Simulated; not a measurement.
# SiH4, r2SCAN: a self-consistent calculation at fixed positions

Program: an electronic-structure code (development build), plane waves with its own PAW datasets. The system is an isolated atom, molecule or cluster in a periodic box.

## Input

Lengths are in Å, energies in eV and positions fractional. Keys for the starting density, mixing and convergence are left out.

```yaml
crystal:
  lattice:
    - [12.638479, 0.0, 0.0]
    - [0.0, 12.998508, 0.0]
    - [0.0, 0.0, 12.762173]
  atoms:
    - { symbol: Si, position: [0.527341557, 0.49088435, 0.479503818] }
    - { symbol: H, position: [0.425613097, 0.478673677, 0.483357755] }
    - { symbol: H, position: [0.574386903, 0.413824601, 0.421487965] }
    - { symbol: H, position: [0.572768851, 0.4835867, 0.578512035] }
    - { symbol: H, position: [0.544994929, 0.586175399, 0.430596494] }
kpoints:
  mp_grid: { grid: [1, 1, 1], shift: [0.0, 0.0, 0.0] }
magnetization:
  spin_polarized: false
scf:
  occupations: { method: gaussian, width: 0.0831 }
  lower_state_search: "off"
hamiltonian:
  pseudopotentials: { kind: paw }
  xc: r2scan
basis:
  ecutwfc: 500
```

## Result

- Free energy: -702.0922 eV per cell, -140.4184 eV per atom (its zero depends on the PAW datasets)
- Energy extrapolated to zero smearing: -702.0922 eV per cell
- Valence electrons: 8
- k-points at the start of the run: 1
- Spin: not polarised

Electrons near each atom are the smooth valence density's integral over a sphere (radii in Å: Si 1.40, H 0.66). The spheres may overlap, only waves up to 11 Å⁻¹ are summed, and the values aren't ionic charges.

| Atom | Electrons |
|---|---|
| Si 1 | 4.53 |
| H 2 | 0.86 |
| H 3 | 0.80 |
| H 4 | 0.79 |
| H 5 | 0.78 |

Long-wave Fourier components of the smooth valence density, as its integral over the cell times exp(-iG·r), in electrons:

| h k l | d, Å | Re | Im |
|---|---|---|---|
| 0 1 0 | 12.998 | -7.35 | -0.45 |
| 0 0 1 | 12.762 | -7.28 | -1.00 |
| 1 0 0 | 12.639 | -7.23 | 1.36 |
| 0 1 1 | 9.107 | 6.68 | 1.23 |
| 0 1 -1 | 9.107 | 6.72 | -0.43 |
| 1 1 0 | 9.061 | 6.75 | -0.83 |
| 1 -1 0 | 9.061 | 6.54 | -1.56 |
| 1 0 1 | 8.980 | 6.73 | -0.23 |
| 1 0 -1 | 8.980 | 6.43 | -2.08 |
| 1 1 1 | 7.388 | -6.24 | -0.10 |
| 1 1 -1 | 7.388 | -6.05 | 1.48 |
| 1 -1 1 | 7.388 | -6.08 | 0.60 |
| 1 -1 -1 | 7.388 | -5.88 | 2.08 |
| 0 2 0 | 6.499 | 5.68 | 0.80 |

This state isn't known to be the ground state.
